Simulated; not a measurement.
# Ti2N2Br2, r2SCANh: a self-consistent calculation at fixed positions

Program: an electronic-structure code (development build), plane waves with its own PAW datasets. The cell is strained, with displaced atoms. It was generated, and needn't be a real material.

## Input

Lengths are in Å, energies in eV and positions fractional. Keys for the starting density, mixing and convergence are left out.

```yaml
crystal:
  lattice:
    - [3.890957, 0.006438, 0.052416]
    - [0.005491, 3.470235, 0.102054]
    - [0.111212, 0.253901, 7.922072]
  atoms:
    - { symbol: Ti, position: [0.993016, 0.515414, 0.08103], spin: 1.0 }
    - { symbol: Ti, position: [0.495079, 0.969911, 0.921032], spin: 1.0 }
    - { symbol: "N", position: [0.994508, 0.985993, 0.959603], spin: 0.0 }
    - { symbol: "N", position: [0.492879, 0.503607, 0.061417], spin: 0.0 }
    - { symbol: Br, position: [0.009165, 0.98255, 0.331972], spin: 0.0 }
    - { symbol: Br, position: [0.50176, 0.47564, 0.674218], spin: 0.0 }
kpoints:
  mp_grid: { grid: [3, 3, 1], shift: [0, 0, 0] }
magnetization:
  spin_polarized: true
scf:
  occupations: { method: fermi_dirac }
hamiltonian:
  pseudopotentials: { kind: paw }
  xc: r2scanh
basis:
  ecutwfc: 500
```

## Result

The hybrid ran on the mesh above. Its free energy and density were then corrected to a 5×5×3 mesh, by adding the change that an r2SCAN run showed between the two meshes.

- Free energy: -11371.3342 eV per cell, -1895.2224 eV per atom (its zero depends on the PAW datasets)
- Valence electrons: 48
- k-points at the start of the run: 5
- Spin: collinear, with every site's spin moment under 0.01 μB

Electrons near each atom are the smooth valence density's integral over a sphere (radii in Å: Ti 1.40, N 1.02, Br 1.40). The spheres may overlap, only waves up to 11 Å⁻¹ are summed, and the values aren't ionic charges.

| Atom | Electrons |
|---|---|
| Ti 1 | 11.81 |
| Ti 2 | 11.60 |
| N 3 | 5.14 |
| N 4 | 5.08 |
| Br 5 | 6.13 |
| Br 6 | 6.13 |

Long-wave Fourier components of the smooth valence density, as the integral over the cell of the density times exp(-iG·r), in electrons:

| h k l | d, Å | Re | Im |
|---|---|---|---|
| 0 0 1 | 7.909 | 22.2 | -0.64 |
| 0 0 2 | 3.954 | 11.1 | -0.79 |
| 1 0 0 | 3.890 | 0.01 | -0.13 |
| 1 0 1 | 3.529 | -0.04 | -11.6 |
| 0 1 0 | 3.465 | -0.09 | 2.57 |
| 1 0 -1 | 3.453 | 0.02 | 11.6 |
| 0 1 1 | 3.248 | 0.37 | 6.13 |
| 0 1 -1 | 3.105 | -0.40 | -1.52 |
| 1 0 2 | 2.812 | 0.95 | -3.41 |
| 1 0 -2 | 2.736 | 0.13 | 3.70 |
| 0 1 2 | 2.689 | -0.34 | 19.9 |
| 0 0 3 | 2.636 | 8.80 | -0.99 |
| 1 1 0 | 2.590 | -2.24 | -0.18 |
| 1 -1 0 | 2.585 | -2.29 | -0.54 |

This state isn't known to be the ground state. A hybrid can settle in a wrong state on a partly filled d or f shell, so these values are doubtful.
